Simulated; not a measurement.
# Ba2Cd2Sb2F2, PBE: a self-consistent calculation at fixed positions

Program: an electronic-structure code (development build), plane waves with its own PAW datasets. The cell matches entry 7026685 of the Crystallography Open Database, at 1.033 times its volume per atom.

## Input

Lengths are in Å, energies in eV and positions fractional. Keys for the starting density, mixing and convergence are left out.

```yaml
crystal:
  lattice:
    - [4.628466, 0.0, 0.0]
    - [0.0, 4.628466, 0.0]
    - [0.0, 0.0, 9.844789]
  atoms:
    - { symbol: Ba, position: [0.25, 0.25, 0.35865] }
    - { symbol: Ba, position: [0.75, 0.75, 0.64135] }
    - { symbol: Cd, position: [0.25, 0.75, 0.0] }
    - { symbol: Cd, position: [0.75, 0.25, 0.0] }
    - { symbol: Sb, position: [0.25, 0.25, 0.81486] }
    - { symbol: Sb, position: [0.75, 0.75, 0.18514] }
    - { symbol: F, position: [0.25, 0.75, 0.5] }
    - { symbol: F, position: [0.75, 0.25, 0.5] }
kpoints:
  mp_grid: { grid: [4, 4, 2], shift: [0.0, 0.0, 0.5] }
magnetization:
  spin_polarized: false
scf:
  occupations: { method: fermi_dirac }
  lower_state_search: "off"
hamiltonian:
  pseudopotentials: { kind: paw }
  xc: pbe
basis:
  ecutwfc: 420
```

## Result

- Free energy: -43002.6031 eV per cell, -5375.3254 eV per atom (its zero depends on the PAW datasets)
- Energy extrapolated to zero smearing: -43002.5934 eV per cell
- Valence electrons: 104
- k-points at the start of the run: 6
- Spin: not polarised

Electrons near each atom are the smooth valence density's integral over a sphere (radii in Å: Ba 1.40, Cd 1.40, Sb 1.40, F 0.96). The spheres may overlap, only waves up to 11 Å⁻¹ are summed, and the values aren't ionic charges.

| Atom | Electrons |
|---|---|
| Ba 1 | 7.33 |
| Ba 2 | 7.33 |
| Cd 3 | 18.71 |
| Cd 4 | 18.71 |
| Sb 5 | 13.18 |
| Sb 6 | 13.18 |
| F 7 | 6.69 |
| F 8 | 6.69 |

Long-wave Fourier components of the smooth valence density, as its integral over the cell times exp(-iG·r), in electrons:

| h k l | d, Å | Re | Im |
|---|---|---|---|
| 0 0 1 | 9.845 | 24.6 | 0.00 |
| 0 0 2 | 4.922 | 27.6 | 0.00 |
| 0 1 1 | 4.189 | 12.2 | 0.00 |
| 0 1 -1 | 4.189 | -12.2 | 0.00 |
| 1 0 1 | 4.189 | 12.2 | 0.00 |
| 1 0 -1 | 4.189 | -12.2 | 0.00 |
| 0 1 2 | 3.372 | 22.3 | 0.00 |
| 0 1 -2 | 3.372 | -22.3 | 0.00 |
| 1 0 2 | 3.372 | 22.3 | 0.00 |
| 1 0 -2 | 3.372 | -22.3 | 0.00 |
| 0 0 3 | 3.282 | 6.02 | 0.00 |
| 1 1 0 | 3.273 | 13.0 | 0.00 |
| 1 -1 0 | 3.273 | -13.0 | 0.00 |
| 1 1 1 | 3.106 | 13.6 | 0.00 |

This state isn't known to be the ground state.
